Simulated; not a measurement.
# Co3B2Ce, r2SCAN: a self-consistent calculation at fixed positions

Program: an electronic-structure code (development build), plane waves with its own PAW datasets. The cell is strained, with displaced atoms. It was generated, and needn't be a real material.

## Input

Lengths are in Å, energies in eV and positions fractional. Keys for the starting density, mixing and convergence are left out.

```yaml
crystal:
  lattice:
    - [5.07869433, -0.00247495, -0.00921489]
    - [-2.54149053, 4.42481388, 0.00303879]
    - [-0.00553148, -0.0010873, 3.09219184]
  atoms:
    - { symbol: Co, position: [0.50069311, 0.00180225, 0.47601277] }
    - { symbol: Co, position: [0.50404254, 0.52652282, 0.52374872] }
    - { symbol: Co, position: [0.00253283, 0.49636012, 0.52329533] }
    - { symbol: B, position: [0.33650237, 0.66500641, 0.98962644] }
    - { symbol: B, position: [0.66619909, 0.34381811, 0.9930183] }
    - { symbol: Ce, position: [0.00896332, 0.9860507, 0.0075026] }
kpoints:
  mp_grid: { grid: [4, 4, 6], shift: [0.0, 0.0, 0.5] }
magnetization:
  spin_polarized: false
scf:
  occupations: { method: fermi_dirac, width: 0.0362 }
  lower_state_search: "off"
hamiltonian:
  pseudopotentials: { kind: paw }
  xc: r2scan
basis:
  ecutwfc: 500
```

## Result

- Free energy: -22299.2941 eV per cell, -3716.5490 eV per atom (its zero depends on the PAW datasets)
- Energy extrapolated to zero smearing: -22299.2850 eV per cell
- Valence electrons: 69
- k-points at the start of the run: 48
- Spin: not polarised

Electrons near each atom are the smooth valence density's integral over a sphere (radii in Å: Co 1.39, B 1.15, Ce 1.40). The spheres may overlap, only waves up to 11 Å⁻¹ are summed, and the values aren't ionic charges.

| Atom | Electrons |
|---|---|
| Co 1 | 17.19 |
| Co 2 | 17.31 |
| Co 3 | 17.23 |
| B 4 | 2.96 |
| B 5 | 2.84 |
| Ce 6 | 9.45 |

Long-wave Fourier components of the smooth valence density, as its integral over the cell times exp(-iG·r), in electrons:

| h k l | d, Å | Re | Im |
|---|---|---|---|
| 0 1 0 | 4.424 | -9.28 | 2.68 |
| 1 -1 0 | 4.406 | -9.35 | 1.43 |
| 1 0 0 | 4.403 | -9.37 | -0.20 |
| 0 0 1 | 3.092 | -30.4 | 1.82 |
| 1 -2 0 | 2.551 | -5.96 | -5.08 |
| 1 1 0 | 2.549 | -6.60 | -2.06 |
| 2 -1 0 | 2.539 | -6.39 | -1.29 |
| 0 1 -1 | 2.535 | 13.6 | 4.16 |
| 1 0 -1 | 2.535 | 13.5 | -1.82 |
| 1 -1 -1 | 2.534 | 14.0 | -3.98 |
| 0 1 1 | 2.534 | 13.0 | -6.53 |
| 1 -1 1 | 2.528 | 13.3 | -0.88 |
| 1 0 1 | 2.526 | 13.4 | 1.16 |
| 0 2 0 | 2.212 | 32.0 | -2.79 |

This state isn't known to be the ground state.
